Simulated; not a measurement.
# In4S8Mn2, r2SCAN: a self-consistent calculation at fixed positions

Program: an electronic-structure code (development build), plane waves with its own PAW datasets. The cell is strained, with displaced atoms. It was generated, and needn't be a real material.

## Input

Lengths are in Å, energies in eV and positions fractional. Keys for the starting density, mixing and convergence are left out.

```yaml
crystal:
  lattice:
    - [0.029136, 5.517969, 5.500012]
    - [5.566338, 0.013588, 5.51556]
    - [5.531338, 5.498517, 0.048588]
  atoms:
    - { symbol: In, position: [0.595507, 0.628868, 0.631852] }
    - { symbol: In, position: [0.152507, 0.604692, 0.665061] }
    - { symbol: In, position: [0.637531, 0.633913, 0.137517] }
    - { symbol: In, position: [0.64276, 0.129337, 0.595338] }
    - { symbol: S, position: [0.367485, 0.383628, 0.376906] }
    - { symbol: S, position: [0.386189, 0.896759, 0.81897] }
    - { symbol: S, position: [0.398966, 0.415207, 0.800028] }
    - { symbol: S, position: [0.847485, 0.419106, 0.851108] }
    - { symbol: S, position: [0.855245, 0.351893, 0.421217] }
    - { symbol: S, position: [0.863252, 0.923538, 0.850558] }
    - { symbol: S, position: [0.385388, 0.862851, 0.381028] }
    - { symbol: S, position: [0.880155, 0.901223, 0.346067] }
    - { symbol: Mn, position: [0.032952, 0.971898, 0.998269] }
    - { symbol: Mn, position: [0.250711, 0.279517, 0.209396] }
kpoints:
  mp_grid: { grid: [3, 3, 3], shift: [0.5, 0.0, 0.0] }
magnetization:
  spin_polarized: false
scf:
  occupations: { method: fermi_dirac, width: 0.022 }
  lower_state_search: "off"
hamiltonian:
  pseudopotentials: { kind: paw }
  xc: r2scan
basis:
  ecutwfc: 500
```

## Result

- Free energy: -37502.4223 eV per cell, -2678.7444 eV per atom (its zero depends on the PAW datasets)
- Energy extrapolated to zero smearing: -37502.4144 eV per cell
- Valence electrons: 130
- k-points at the start of the run: 14
- Spin: not polarised

Electrons near each atom are the smooth valence density's integral over a sphere (radii in Å: In 1.40, S 1.32, Mn 1.40). The spheres may overlap, only waves up to 11 Å⁻¹ are summed, and the values aren't ionic charges.

| Atom | Electrons |
|---|---|
| In 1 | 11.55 |
| In 2 | 11.51 |
| In 3 | 11.20 |
| In 4 | 11.40 |
| S 5 | 5.22 |
| S 6 | 5.35 |
| S 7 | 5.73 |
| S 8 | 5.20 |
| S 9 | 5.35 |
| S 10 | 5.26 |
| S 11 | 5.30 |
| S 12 | 5.30 |
| Mn 13 | 14.29 |
| Mn 14 | 13.89 |

Long-wave Fourier components of the smooth valence density, as the integral over the cell of the density times exp(-iG·r), in electrons:

| h k l | d, Å | Re | Im |
|---|---|---|---|
| 1 1 1 | 6.393 | -6.21 | 3.19 |
| 0 1 0 | 6.372 | -4.99 | 3.85 |
| 1 0 0 | 6.348 | -5.81 | 0.08 |
| 0 0 1 | 6.318 | -3.26 | 6.48 |
| 0 1 1 | 5.534 | -1.07 | 1.40 |
| 1 0 1 | 5.501 | 8.99 | -6.40 |
| 1 1 0 | 5.483 | 6.24 | 1.86 |
| 1 2 1 | 3.918 | 23.1 | -3.06 |
| 1 -1 0 | 3.904 | 22.8 | 4.18 |
| 1 1 2 | 3.899 | 21.5 | 1.23 |
| 2 1 1 | 3.895 | 24.0 | -4.54 |
| 1 0 -1 | 3.873 | 23.4 | -3.87 |
| 0 1 -1 | 3.872 | 22.1 | 5.13 |
| 1 2 2 | 3.344 | 23.3 | -16.6 |

This state isn't known to be the ground state. Spin polarisation was switched off, and a magnetic state may lie much lower.
